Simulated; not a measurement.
# Ca3Li4N6Sb2, r2SCAN: a self-consistent calculation at fixed positions

Program: an electronic-structure code (development build), plane waves with its own PAW datasets. The cell is a known structure type with other elements put in, then strained and with its atoms displaced. It was generated, and needn't be a real material.

## Input

Lengths are in Å, energies in eV and positions fractional. Keys for the starting density, mixing and convergence are left out.

```yaml
crystal:
  lattice:
    - [3.094082, 5.027058, 0.051063]
    - [3.165423, -5.070769, -0.034995]
    - [0.12714, -0.055205, -6.376311]
  atoms:
    - { symbol: Ca, position: [0.002555, 0.996101, 0.019704] }
    - { symbol: Li, position: [0.507413, 0.186338, 0.891891] }
    - { symbol: Li, position: [0.809994, 0.477415, 0.125904] }
    - { symbol: Li, position: [0.473371, 0.842946, 0.117215] }
    - { symbol: Li, position: [0.177294, 0.581038, 0.895456] }
    - { symbol: Ca, position: [0.195802, 0.828659, 0.488073] }
    - { symbol: Ca, position: [0.815634, 0.199972, 0.482733] }
    - { symbol: "N", position: [0.502176, 0.844886, 0.806289] }
    - { symbol: "N", position: [0.108006, 0.441328, 0.187296] }
    - { symbol: "N", position: [0.435567, 0.137779, 0.205983] }
    - { symbol: "N", position: [0.857175, 0.555276, 0.803728] }
    - { symbol: "N", position: [0.278131, 0.294721, 0.618496] }
    - { symbol: "N", position: [0.713003, 0.720238, 0.352945] }
    - { symbol: Sb, position: [0.620876, 0.611243, 0.691524] }
    - { symbol: Sb, position: [0.391761, 0.394508, 0.305243] }
kpoints:
  mp_grid: { grid: [4, 4, 3], shift: [0.5, 0.0, 0.5] }
magnetization:
  spin_polarized: false
scf:
  occupations: { method: fermi_dirac, width: 0.0593 }
  lower_state_search: "off"
hamiltonian:
  pseudopotentials: { kind: paw }
  xc: r2scan
basis:
  ecutwfc: 500
```

## Result

- Free energy: -21595.3265 eV per cell, -1439.6884 eV per atom (its zero depends on the PAW datasets)
- Energy extrapolated to zero smearing: -21595.3036 eV per cell
- Valence electrons: 102
- k-points at the start of the run: 24
- Spin: not polarised

Electrons near each atom are the smooth valence density's integral over a sphere (radii in Å: Ca 1.40, Li 1.40, N 1.02, Sb 1.40). The spheres may overlap, only waves up to 11 Å⁻¹ are summed, and the values aren't ionic charges.

| Atom | Electrons |
|---|---|
| Ca 1 | 8.44 |
| Li 2 | 3.21 |
| Li 3 | 3.52 |
| Li 4 | 3.41 |
| Li 5 | 3.74 |
| Ca 6 | 8.47 |
| Ca 7 | 8.46 |
| N 8 | 4.88 |
| N 9 | 4.91 |
| N 10 | 5.10 |
| N 11 | 5.14 |
| N 12 | 4.83 |
| N 13 | 4.82 |
| Sb 14 | 14.15 |
| Sb 15 | 14.16 |

Long-wave Fourier components of the smooth valence density, as its integral over the cell times exp(-iG·r), in electrons:

| h k l | d, Å | Re | Im |
|---|---|---|---|
| 0 0 1 | 6.376 | -9.60 | -3.61 |
| 0 1 0 | 5.352 | -12.3 | 0.97 |
| 1 0 0 | 5.287 | -11.7 | -0.92 |
| 1 -1 0 | 5.048 | 16.1 | -2.71 |
| 0 1 1 | 4.148 | -8.88 | -0.05 |
| 1 0 1 | 4.081 | -5.84 | -1.52 |
| 1 0 -1 | 4.059 | 18.1 | 0.78 |
| 0 1 -1 | 4.052 | 20.2 | 3.12 |
| 1 -1 -1 | 3.991 | -3.91 | 0.33 |
| 1 -1 1 | 3.925 | -2.23 | -1.27 |
| 0 0 2 | 3.188 | -7.88 | 0.24 |
| 1 1 0 | 3.129 | -0.05 | -3.57 |
| 1 -2 0 | 2.981 | -12.1 | -0.05 |
| 2 -1 0 | 2.947 | -10.6 | 2.17 |

This state isn't known to be the ground state.
